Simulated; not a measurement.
# LuO8Cr2K3, r2SCAN: a self-consistent calculation at fixed positions

Program: an electronic-structure code (development build), plane waves with its own PAW datasets. The cell is a known structure type with other elements put in, at an estimated volume. It was generated, and needn't be a real material.

## Input

Lengths are in Å, energies in eV and positions fractional. Keys for the starting density, mixing and convergence are left out.

```yaml
crystal:
  lattice:
    - [5.87922472, 0.0, 0.0]
    - [-2.93961286, 5.09155909, 0.0]
    - [0.0, 0.0, 7.60935379]
  atoms:
    - { symbol: Lu, position: [0.0, 0.0, 0.5] }
    - { symbol: O, position: [0.6667, 0.3333, 0.036] }
    - { symbol: O, position: [0.3333, 0.6667, 0.964] }
    - { symbol: Cr, position: [0.6667, 0.3333, 0.2541] }
    - { symbol: Cr, position: [0.3333, 0.6667, 0.7459] }
    - { symbol: K, position: [0.0, 0.0, 0.0] }
    - { symbol: O, position: [0.3485, 0.1743, 0.3298] }
    - { symbol: O, position: [0.8257, 0.1742, 0.3298] }
    - { symbol: O, position: [0.8258, 0.6515, 0.3298] }
    - { symbol: O, position: [0.1743, 0.3485, 0.6702] }
    - { symbol: O, position: [0.1742, 0.8257, 0.6702] }
    - { symbol: O, position: [0.6515, 0.8258, 0.6702] }
    - { symbol: K, position: [0.6667, 0.3333, 0.7058] }
    - { symbol: K, position: [0.3333, 0.6667, 0.2942] }
kpoints:
  mp_grid: { grid: [4, 4, 3], shift: [0.0, 0.0, 0.5] }
magnetization:
  spin_polarized: false
scf:
  occupations: { method: gaussian, width: 0.0889 }
  lower_state_search: "off"
hamiltonian:
  pseudopotentials: { kind: paw }
  xc: r2scan
basis:
  ecutwfc: 500
```

## Result

- Free energy: -30697.3673 eV per cell, -2192.6691 eV per atom (its zero depends on the PAW datasets)
- Energy extrapolated to zero smearing: -30697.3417 eV per cell
- Valence electrons: 128
- k-points at the start of the run: 17
- Spin: not polarised

Electrons near each atom are the smooth valence density's integral over a sphere (radii in Å: Lu 1.40, O 0.95, Cr 1.40, K 1.40). The spheres may overlap, only waves up to 11 Å⁻¹ are summed, and the values aren't ionic charges.

| Atom | Electrons |
|---|---|
| Lu 1 | 23.12 |
| O 2 | 5.68 |
| O 3 | 5.68 |
| Cr 4 | 16.03 |
| Cr 5 | 16.03 |
| K 6 | 7.78 |
| O 7 | 5.74 |
| O 8 | 5.74 |
| O 9 | 5.74 |
| O 10 | 5.74 |
| O 11 | 5.74 |
| O 12 | 5.74 |
| K 13 | 7.86 |
| K 14 | 7.86 |

Long-wave Fourier components of the smooth valence density, as its integral over the cell times exp(-iG·r), in electrons:

| h k l | d, Å | Re | Im |
|---|---|---|---|
| 0 0 1 | 7.609 | -25.6 | 0.00 |
| 1 0 0 | 5.092 | 7.77 | 0.00 |
| 0 1 0 | 5.092 | 7.77 | 0.00 |
| 1 -1 0 | 5.092 | 7.74 | 0.00 |
| 1 0 1 | 4.232 | 0.71 | 0.00 |
| 1 0 -1 | 4.232 | -37.7 | 0.00 |
| 0 1 1 | 4.232 | -37.7 | 0.00 |
| 0 1 -1 | 4.232 | 0.71 | 0.00 |
| 1 -1 1 | 4.232 | -37.7 | 0.00 |
| 1 -1 -1 | 4.232 | 0.70 | 0.00 |
| 0 0 2 | 3.805 | -13.1 | 0.00 |
| 0 1 2 | 3.048 | 30.3 | 0.00 |
| 0 1 -2 | 3.048 | 30.2 | 0.00 |
| 1 0 2 | 3.048 | 30.2 | 0.00 |

This state isn't known to be the ground state.
